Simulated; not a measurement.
# MgS, a composed functional: a self-consistent calculation at fixed positions

Program: an electronic-structure code (development build), plane waves with its own PAW datasets. The cell is a crystal's, with a point defect. It was generated, and needn't be a real material.

## Input

Lengths are in Å, energies in eV and positions fractional. Keys for the starting density, mixing and convergence are left out.

```yaml
crystal:
  lattice:
    - [-0.040221, 2.623401, 2.638935]
    - [2.605486, -0.005284, 2.603999]
    - [2.629464, 2.612444, -0.029263]
  atoms:
    - { symbol: Mg, position: [0.065812, 0.048675, 0.967721] }
    - { symbol: S, position: [0.495416, 0.47342, 0.463848] }
kpoints:
  mp_grid: { grid: [6, 6, 6], shift: [0.5, 0.0, 0.5] }
magnetization:
  spin_polarized: false
scf:
  occupations: { method: fermi_dirac }
  lower_state_search: "off"
hamiltonian:
  pseudopotentials: { kind: paw }
  xc: { exchange: r2scan, correlation: pbe }
basis:
  ecutwfc: 500
```

## Result

- Free energy: -2835.5507 eV per cell, -1417.7753 eV per atom (its zero depends on the PAW datasets)
- Energy extrapolated to zero smearing: -2835.5507 eV per cell
- Valence electrons: 16
- k-points at the start of the run: 108
- Spin: not polarised

Electrons near each atom are the smooth valence density's integral over a sphere (radii in Å: Mg 1.40, S 1.32). The spheres may overlap, only waves up to 11 Å⁻¹ are summed, and the values aren't ionic charges.

| Atom | Electrons |
|---|---|
| Mg 1 | 9.08 |
| S 2 | 5.55 |

Long-wave Fourier components of the smooth valence density, as its integral over the cell times exp(-iG·r), in electrons:

| h k l | d, Å | Re | Im |
|---|---|---|---|
| 1 0 0 | 3.071 | 3.65 | -3.00 |
| 0 0 1 | 3.054 | 4.20 | 0.79 |
| 0 1 0 | 3.018 | 4.01 | -2.64 |
| 1 1 1 | 3.010 | 3.65 | -4.72 |
| 0 1 1 | 2.637 | 8.54 | 0.10 |
| 1 1 0 | 2.635 | 7.00 | -3.99 |
| 1 0 1 | 2.620 | 8.47 | -0.89 |
| 1 0 -1 | 1.887 | 5.03 | -3.30 |
| 1 -1 0 | 1.865 | 5.96 | -0.66 |
| 2 1 1 | 1.860 | 3.69 | -4.21 |
| 0 1 -1 | 1.856 | 5.24 | -2.70 |
| 1 1 2 | 1.853 | 5.59 | -1.42 |
| 1 2 1 | 1.842 | 4.07 | -3.77 |
| 1 -1 -1 | 1.603 | 4.61 | -1.56 |

This state isn't known to be the ground state.
